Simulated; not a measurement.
# Lu4Si4Mn4, PBE: a self-consistent calculation at fixed positions

Program: an electronic-structure code (development build), plane waves with its own PAW datasets. The cell is strained, with displaced atoms. It was generated, and needn't be a real material.

## Input

Lengths are in Å, energies in eV and positions fractional. Keys for the starting density, mixing and convergence are left out.

```yaml
crystal:
  lattice:
    - [6.804994, -0.011737, -0.035474]
    - [-0.006818, 3.909931, 0.043765]
    - [-0.040774, 0.08659, 7.415113]
  atoms:
    - { symbol: Lu, position: [0.022853, 0.240492, 0.688461] }
    - { symbol: Lu, position: [0.487457, 0.752847, 0.169319] }
    - { symbol: Lu, position: [0.508269, 0.271361, 0.820717] }
    - { symbol: Lu, position: [0.986276, 0.756206, 0.310952] }
    - { symbol: Si, position: [0.259886, 0.240124, 0.382701] }
    - { symbol: Si, position: [0.226384, 0.747188, 0.87937] }
    - { symbol: Si, position: [0.778175, 0.263052, 0.123419] }
    - { symbol: Si, position: [0.718333, 0.748956, 0.627556] }
    - { symbol: Mn, position: [0.153718, 0.269763, 0.063079] }
    - { symbol: Mn, position: [0.347653, 0.729389, 0.55334] }
    - { symbol: Mn, position: [0.618554, 0.258766, 0.440643] }
    - { symbol: Mn, position: [0.866998, 0.747835, 0.945225] }
kpoints:
  mp_grid: { grid: [3, 5, 3], shift: [0.5, 0.5, 0.5] }
magnetization:
  spin_polarized: false
scf:
  occupations: { method: fermi_dirac }
  lower_state_search: "off"
hamiltonian:
  pseudopotentials: { kind: paw }
  xc: pbe
basis:
  ecutwfc: 420
```

## Result

- Free energy: -77073.1059 eV per cell, -6422.7588 eV per atom (its zero depends on the PAW datasets)
- Energy extrapolated to zero smearing: -77072.8187 eV per cell
- Valence electrons: 176
- k-points at the start of the run: 23
- Spin: not polarised

Electrons near each atom are the smooth valence density's integral over a sphere (radii in Å: Lu 1.40, Si 1.40, Mn 1.40). The spheres may overlap, only waves up to 11 Å⁻¹ are summed, and the values aren't ionic charges.

| Atom | Electrons |
|---|---|
| Lu 1 | 23.06 |
| Lu 2 | 23.06 |
| Lu 3 | 23.10 |
| Lu 4 | 23.09 |
| Si 5 | 3.78 |
| Si 6 | 3.79 |
| Si 7 | 3.69 |
| Si 8 | 3.58 |
| Mn 9 | 14.75 |
| Mn 10 | 14.72 |
| Mn 11 | 14.62 |
| Mn 12 | 14.72 |

Long-wave Fourier components of the smooth valence density, as the integral over the cell of the density times exp(-iG·r), in electrons:

| h k l | d, Å | Re | Im |
|---|---|---|---|
| 0 0 1 | 7.413 | 3.67 | -0.44 |
| 1 0 0 | 6.805 | -1.00 | -5.07 |
| 1 0 -1 | 5.040 | -4.76 | 1.33 |
| 1 0 1 | 4.987 | -1.99 | 1.27 |
| 0 1 0 | 3.909 | -4.33 | 0.21 |
| 0 0 2 | 3.707 | -14.5 | -1.74 |
| 0 1 1 | 3.491 | 45.8 | -0.48 |
| 0 1 -1 | 3.426 | -48.0 | 3.42 |
| 2 0 0 | 3.402 | 58.5 | -1.38 |
| 1 -1 0 | 3.394 | 6.95 | -1.45 |
| 1 1 0 | 3.385 | 1.69 | 4.15 |
| 1 0 -2 | 3.270 | 15.8 | -1.09 |
| 1 0 2 | 3.241 | -27.1 | -0.85 |
| 1 -1 -1 | 3.116 | 23.9 | -2.07 |

This state isn't known to be the ground state. Spin polarisation was switched off, and a magnetic state may lie much lower.
